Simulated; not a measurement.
# CdK4P2, a composed functional: a self-consistent calculation at fixed positions

Program: an electronic-structure code (development build), plane waves with its own PAW datasets. The cell is a known structure type with other elements put in, at an estimated volume, with no exact symmetry. It was generated, and needn't be a real material.

## Input

Lengths are in Å, energies in eV and positions fractional. Keys for the starting density, mixing and convergence are left out.

```yaml
crystal:
  lattice:
    - [3.00098683, 5.58117958, -0.0889672]
    - [-3.23575422, 5.71672194, -0.00763139]
    - [-3.28627754, 1.86244942, 10.56173308]
  atoms:
    - { symbol: Cd, position: [0.021895, 0.036688, 0.014316] }
    - { symbol: K, position: [0.378299, 0.220319, 0.178827] }
    - { symbol: K, position: [0.624555, 0.796469, 0.831558] }
    - { symbol: P, position: [0.101064, 0.772519, 0.259118] }
    - { symbol: P, position: [0.891923, 0.233241, 0.721989] }
    - { symbol: K, position: [0.20133, 0.592336, 0.641825] }
    - { symbol: K, position: [0.790599, 0.393735, 0.399975] }
kpoints:
  mp_grid: { grid: [4, 4, 2], shift: [0.5, 0.0, 0.0] }
magnetization:
  spin_polarized: false
scf:
  occupations: { method: fermi_dirac, width: 0.0676 }
  lower_state_search: "off"
hamiltonian:
  pseudopotentials: { kind: paw }
  xc: { exchange: slater, correlation: lda }
basis:
  ecutwfc: 420
```

## Result

- Free energy: -15554.3200 eV per cell, -2222.0457 eV per atom (its zero depends on the PAW datasets)
- Energy extrapolated to zero smearing: -15554.3139 eV per cell
- Valence electrons: 66
- k-points at the start of the run: 16
- Spin: not polarised

Electrons near each atom are the smooth valence density's integral over a sphere (radii in Å: Cd 1.40, K 1.40, P 1.39). The spheres may overlap, only waves up to 11 Å⁻¹ are summed, and the values aren't ionic charges.

| Atom | Electrons |
|---|---|
| Cd 1 | 18.61 |
| K 2 | 7.79 |
| K 3 | 7.78 |
| P 4 | 4.05 |
| P 5 | 4.00 |
| K 6 | 7.78 |
| K 7 | 7.78 |

Long-wave Fourier components of the smooth valence density, as its integral over the cell times exp(-iG·r), in electrons:

| h k l | d, Å | Re | Im |
|---|---|---|---|
| 0 0 1 | 10.533 | 13.8 | -0.43 |
| 1 1 0 | 5.574 | 14.7 | -5.26 |
| 0 1 1 | 5.486 | 16.3 | -4.52 |
| 1 1 1 | 5.286 | 8.88 | -6.66 |
| 0 0 2 | 5.267 | 1.86 | -3.72 |
| 1 0 0 | 5.257 | 17.0 | -2.03 |
| 0 1 0 | 5.219 | 9.68 | -4.62 |
| 1 0 -1 | 5.123 | 13.2 | -2.76 |
| 1 1 -1 | 4.632 | 4.31 | -2.81 |
| 0 1 2 | 4.576 | 7.58 | -6.90 |
| 1 0 1 | 4.373 | 4.99 | -4.13 |
| 1 1 2 | 4.173 | 31.9 | -12.7 |
| 1 0 -2 | 4.151 | 34.6 | 5.39 |
| 0 1 -1 | 4.144 | 34.3 | 0.16 |

This state isn't known to be the ground state.
